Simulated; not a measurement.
# TiS3Ba, a composed functional: a self-consistent calculation at fixed positions

Program: an electronic-structure code (development build), plane waves with its own PAW datasets. The cell is a known structure type with other elements put in, at an estimated volume. It was generated, and needn't be a real material.

## Input

Lengths are in Å, energies in eV and positions fractional. Keys for the starting density, mixing and convergence are left out.

```yaml
crystal:
  lattice:
    - [4.70682004, 0.0, 0.0]
    - [0.0, 4.70682004, 0.0]
    - [0.0, 0.0, 4.70682004]
  atoms:
    - { symbol: Ti, position: [0.5, 0.5, 0.5], spin: 1.0 }
    - { symbol: S, position: [0.5, 0.5, 0.0], spin: 0.0 }
    - { symbol: S, position: [0.0, 0.5, 0.5], spin: 0.0 }
    - { symbol: S, position: [0.5, 0.0, 0.5], spin: 0.0 }
    - { symbol: Ba, position: [0.0, 0.0, 0.0], spin: 0.0 }
kpoints:
  mp_grid: { grid: [4, 4, 4], shift: [0, 0, 0] }
magnetization:
  spin_polarized: true
scf:
  occupations: { method: fermi_dirac }
hamiltonian:
  pseudopotentials: { kind: paw }
  xc: { exchange: pbesol, correlation: pbesol, exx: { coeff: 0.256 } }
basis:
  ecutwfc: 420
```

## Result

- Free energy: -11053.5080 eV per cell, -2210.7016 eV per atom (its zero depends on the PAW datasets)
- Energy extrapolated to zero smearing: -11053.5057 eV per cell
- Valence electrons: 40
- k-points at the start of the run: 10
- Spin: collinear, with every site's spin moment under 0.01 μB

Electrons near each atom are the smooth valence density's integral over a sphere (radii in Å: Ti 1.40, S 1.32, Ba 1.40). The spheres may overlap, only waves up to 11 Å⁻¹ are summed, and the values aren't ionic charges.

| Atom | Electrons |
|---|---|
| Ti 1 | 11.18 |
| S 2 | 5.49 |
| S 3 | 5.49 |
| S 4 | 5.49 |
| Ba 5 | 7.33 |

Long-wave Fourier components of the smooth valence density, as its integral over the cell times exp(-iG·r), in electrons:

| h k l | d, Å | Re | Im |
|---|---|---|---|
| 0 0 1 | 4.707 | -7.61 | 0.00 |
| 0 1 0 | 4.707 | -7.61 | 0.00 |
| 1 0 0 | 4.707 | -7.61 | 0.00 |
| 0 1 1 | 3.328 | 8.57 | 0.00 |
| 0 1 -1 | 3.328 | 8.57 | 0.00 |
| 1 0 1 | 3.328 | 8.57 | 0.00 |
| 1 0 -1 | 3.328 | 8.57 | 0.00 |
| 1 1 0 | 3.328 | 8.57 | 0.00 |
| 1 -1 0 | 3.328 | 8.57 | 0.00 |
| 1 1 1 | 2.717 | 2.83 | 0.00 |
| 1 1 -1 | 2.717 | 2.83 | 0.00 |
| 1 -1 1 | 2.717 | 2.83 | 0.00 |
| 1 -1 -1 | 2.717 | 2.83 | 0.00 |
| 0 0 2 | 2.353 | 12.1 | 0.00 |

This state isn't known to be the ground state.
